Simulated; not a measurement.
# Sn5Cu6Ho3, r2SCAN +U: a self-consistent calculation at fixed positions

Program: an electronic-structure code (development build), plane waves with its own PAW datasets. The cell is a known structure type with other elements put in, at an estimated volume. It was generated, and needn't be a real material.

## Input

Lengths are in Å, energies in eV and positions fractional. Keys for the starting density, mixing and convergence are left out.

```yaml
crystal:
  lattice:
    - [-2.234951, 5.035168, 6.567633]
    - [4.469902, 0.0, 0.0]
    - [2.234951, 5.035168, -6.567633]
  atoms:
    - { symbol: Sn, position: [0.67812, 0.33069, 0.01674] }
    - { symbol: Sn, position: [0.98326, 0.33069, 0.32188] }
    - { symbol: Sn, position: [0.32188, 0.66931, 0.98326] }
    - { symbol: Sn, position: [0.01674, 0.66931, 0.67812] }
    - { symbol: Cu, position: [0.69303, 0.5, 0.69303] }
    - { symbol: Cu, position: [0.30697, 0.5, 0.30697] }
    - { symbol: Ho, position: [0.30821, 0.30821, 0.69179] }
    - { symbol: Ho, position: [0.69179, 0.69179, 0.30821] }
    - { symbol: Sn, position: [0.5, 0.0, 0.5] }
    - { symbol: Cu, position: [0.40492, 0.1217, 0.16152] }
    - { symbol: Cu, position: [0.83848, 0.1217, 0.59508] }
    - { symbol: Cu, position: [0.59508, 0.8783, 0.83848] }
    - { symbol: Cu, position: [0.16152, 0.8783, 0.40492] }
    - { symbol: Ho, position: [0.0, 0.0, 0.0] }
kpoints:
  mp_grid: { grid: [3, 4, 3], shift: [0.0, 0.5, 0.0] }
magnetization:
  spin_polarized: false
scf:
  occupations: { method: fermi_dirac }
hamiltonian:
  pseudopotentials: { kind: paw }
  xc: r2scan
  hubbard:
    projectors: all-electron-ortho-atomic
    sites:
      - { species: Cu, l: d, u_eff: 3.17 }
      - { species: Ho, l: f, u_eff: 4.74 }
basis:
  ecutwfc: 500
```

## Result

- Free energy: -103963.4420 eV per cell, -7425.9601 eV per atom (its zero depends on the PAW datasets)
- Energy extrapolated to zero smearing: -103963.2289 eV per cell
- Valence electrons: 247
- k-points at the start of the run: 18 (the crystal's symmetry wasn't imposed)
- Spin: not polarised

Electrons near each atom are the smooth valence density's integral over a sphere (radii in Å: Sn 1.40, Cu 1.40, Ho 1.40). The spheres may overlap, only waves up to 11 Å⁻¹ are summed, and the values aren't ionic charges.

| Atom | Electrons |
|---|---|
| Sn 1 | 12.33 |
| Sn 2 | 12.33 |
| Sn 3 | 12.33 |
| Sn 4 | 12.33 |
| Cu 5 | 18.46 |
| Cu 6 | 18.46 |
| Ho 7 | 18.79 |
| Ho 8 | 18.79 |
| Sn 9 | 12.30 |
| Cu 10 | 18.54 |
| Cu 11 | 18.54 |
| Cu 12 | 18.54 |
| Cu 13 | 18.54 |
| Ho 14 | 18.71 |

Eigenvalues of the Hubbard occupation matrices (for one spin):

- Cu 5 3d: 0.98 0.98 0.98 0.98 0.99
- Cu 6 3d: 0.98 0.98 0.98 0.98 0.99
- Ho 7 4f: 0.00 0.21 1.00 1.00 1.00 1.00 1.00
- Ho 8 4f: 0.00 0.21 1.00 1.00 1.00 1.00 1.00
- Cu 10 3d: 0.97 0.98 0.98 0.99 0.99
- Cu 11 3d: 0.97 0.98 0.98 0.99 0.99
- Cu 12 3d: 0.97 0.98 0.98 0.99 0.99
- Cu 13 3d: 0.97 0.98 0.98 0.99 0.99
- Ho 14 4f: 0.00 0.24 1.00 1.00 1.00 1.00 1.00

Long-wave Fourier components of the smooth valence density, as its integral over the cell times exp(-iG·r), in electrons:

| h k l | d, Å | Re | Im |
|---|---|---|---|
| 0 0 1 | 7.992 | -16.7 | 0.00 |
| 1 0 0 | 7.992 | -16.7 | 0.00 |
| 1 0 -1 | 6.568 | 15.9 | 0.00 |
| 1 0 1 | 5.035 | -40.5 | 0.00 |
| 0 1 0 | 4.232 | 9.50 | 0.00 |
| 1 -1 -1 | 4.232 | 9.50 | 0.00 |
| 0 1 1 | 4.085 | 12.2 | 0.00 |
| 1 -1 0 | 4.085 | 12.2 | 0.00 |
| 1 0 -2 | 4.015 | 8.44 | 0.00 |
| 2 0 -1 | 4.015 | 8.45 | 0.00 |
| 0 0 2 | 3.996 | -17.5 | 0.00 |
| 2 0 0 | 3.996 | -17.5 | 0.00 |
| 0 1 -1 | 3.469 | 5.19 | 0.00 |
| 1 1 0 | 3.469 | 5.20 | 0.00 |

This state isn't known to be the ground state.
